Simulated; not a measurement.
# O8Ta2BGa, r2SCAN: a self-consistent calculation at fixed positions

Program: an electronic-structure code (development build), plane waves with its own PAW datasets. The cell is a crystal's, with a point defect. It was generated, and needn't be a real material.

## Input

Lengths are in Å, energies in eV and positions fractional. Keys for the starting density, mixing and convergence are left out.

```yaml
crystal:
  lattice:
    - [-3.224464, 3.191744, 2.851696]
    - [3.109272, -3.215945, 2.748647]
    - [3.137177, 3.128658, -2.879104]
  atoms:
    - { symbol: O, position: [0.531327, 0.344338, 0.198274] }
    - { symbol: O, position: [0.065525, 0.383133, 0.290232] }
    - { symbol: O, position: [0.173363, 0.304345, 0.840996] }
    - { symbol: O, position: [0.104243, 0.746638, 0.685043] }
    - { symbol: O, position: [0.26013, 0.946962, 0.330458] }
    - { symbol: O, position: [0.688265, 0.53717, 0.839349] }
    - { symbol: O, position: [0.588704, 0.899561, 0.661727] }
    - { symbol: O, position: [0.679579, 0.845606, 0.166308] }
    - { symbol: Ta, position: [0.965867, 0.006336, 0.004503] }
    - { symbol: Ta, position: [0.740755, 0.260454, 0.529272] }
    - { symbol: B, position: [0.525308, 0.522493, 0.007045] }
    - { symbol: Ga, position: [0.246991, 0.730865, 0.486382] }
kpoints:
  mp_grid: { grid: [4, 5, 4], shift: [0.0, 0.5, 0.0] }
magnetization:
  spin_polarized: false
scf:
  occupations: { method: fermi_dirac }
  lower_state_search: "off"
hamiltonian:
  pseudopotentials: { kind: paw }
  xc: r2scan
basis:
  ecutwfc: 500
```

## Result

- Free energy: -28382.8367 eV per cell, -2365.2364 eV per atom (its zero depends on the PAW datasets)
- Energy extrapolated to zero smearing: -28382.8367 eV per cell
- Valence electrons: 90
- k-points at the start of the run: 42
- Spin: not polarised

Electrons near each atom are the smooth valence density's integral over a sphere (radii in Å: O 0.95, Ta 1.40, B 1.15, Ga 1.40). The spheres may overlap, only waves up to 11 Å⁻¹ are summed, and the values aren't ionic charges.

| Atom | Electrons |
|---|---|
| O 1 | 5.82 |
| O 2 | 6.32 |
| O 3 | 5.91 |
| O 4 | 6.13 |
| O 5 | 6.06 |
| O 6 | 6.08 |
| O 7 | 6.27 |
| O 8 | 6.09 |
| Ta 9 | 12.09 |
| Ta 10 | 11.31 |
| B 11 | 5.54 |
| Ga 12 | 19.35 |

Long-wave Fourier components of the smooth valence density, as its integral over the cell times exp(-iG·r), in electrons:

| h k l | d, Å | Re | Im |
|---|---|---|---|
| 1 -1 0 | 4.504 | -7.06 | 2.14 |
| 0 0 1 | 4.379 | -7.31 | -0.71 |
| 1 0 -1 | 4.255 | 7.67 | 7.03 |
| 0 1 -1 | 4.209 | 6.21 | -4.14 |
| 1 0 0 | 4.170 | 3.66 | -1.68 |
| 0 1 0 | 4.083 | 3.42 | 4.57 |
| 1 -1 1 | 3.159 | 31.8 | 2.13 |
| 1 -1 -1 | 3.120 | 31.4 | 2.48 |
| 1 1 -1 | 2.798 | -8.64 | -0.13 |
| 2 -1 -1 | 2.560 | -6.68 | -5.56 |
| 2 -1 0 | 2.551 | -1.58 | 13.2 |
| 1 -2 1 | 2.530 | -7.82 | -8.54 |
| 0 1 -2 | 2.522 | -0.27 | 9.89 |
| 1 0 -2 | 2.522 | -6.99 | -6.65 |

This state isn't known to be the ground state.
